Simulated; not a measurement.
# Tl2Ge2Pr, revPBE: a self-consistent calculation at fixed positions

Program: an electronic-structure code (development build), plane waves with its own PAW datasets. The cell is a known structure type with other elements put in, at an estimated volume. It was generated, and needn't be a real material.

## Input

Lengths are in Å, energies in eV and positions fractional. Keys for the starting density, mixing and convergence are left out.

```yaml
crystal:
  lattice:
    - [0.0, 4.43361, 0.0]
    - [4.43361, 0.0, 0.0]
    - [2.216805, 2.216805, -5.324931]
  atoms:
    - { symbol: Tl, position: [0.75, 0.25, 0.5] }
    - { symbol: Tl, position: [0.25, 0.75, 0.5] }
    - { symbol: Ge, position: [0.375, 0.375, 0.25] }
    - { symbol: Ge, position: [0.625, 0.625, 0.75] }
    - { symbol: Pr, position: [0.0, 0.0, 0.0] }
kpoints:
  mp_grid: { grid: [5, 5, 4], shift: [0.5, 0.5, 0.5] }
magnetization:
  spin_polarized: false
scf:
  occupations: { method: fermi_dirac }
  lower_state_search: "off"
hamiltonian:
  pseudopotentials: { kind: paw }
  xc: revpbe
basis:
  ecutwfc: 420
```

## Result

- Free energy: -38446.1084 eV per cell, -7689.2217 eV per atom (its zero depends on the PAW datasets)
- Energy extrapolated to zero smearing: -38445.8506 eV per cell
- Valence electrons: 67
- k-points at the start of the run: 30
- Spin: not polarised

Electrons near each atom are the smooth valence density's integral over a sphere (radii in Å: Tl 1.40, Ge 1.40, Pr 1.40). The spheres may overlap, only waves up to 11 Å⁻¹ are summed, and the values aren't ionic charges.

| Atom | Electrons |
|---|---|
| Tl 1 | 11.73 |
| Tl 2 | 11.73 |
| Ge 3 | 13.19 |
| Ge 4 | 13.19 |
| Pr 5 | 10.40 |

Long-wave Fourier components of the smooth valence density, as its integral over the cell times exp(-iG·r), in electrons:

| h k l | d, Å | Re | Im |
|---|---|---|---|
| 0 0 1 | 5.325 | -11.2 | 0.00 |
| 0 1 0 | 4.093 | -7.97 | 0.00 |
| 0 1 1 | 4.093 | -7.97 | 0.00 |
| 1 0 0 | 4.093 | -7.97 | 0.00 |
| 1 0 1 | 4.093 | -7.97 | 0.00 |
| 1 1 1 | 3.135 | 11.3 | 0.00 |
| 1 -1 0 | 3.135 | 11.3 | 0.00 |
| 0 1 2 | 2.771 | 18.0 | 0.00 |
| 0 1 -1 | 2.771 | 18.0 | 0.00 |
| 1 0 2 | 2.771 | 18.0 | 0.00 |
| 1 0 -1 | 2.771 | 18.0 | 0.00 |
| 1 1 0 | 2.702 | 17.0 | 0.00 |
| 1 1 2 | 2.702 | 17.0 | 0.00 |
| 1 -1 1 | 2.702 | 17.0 | 0.00 |

This state isn't known to be the ground state.
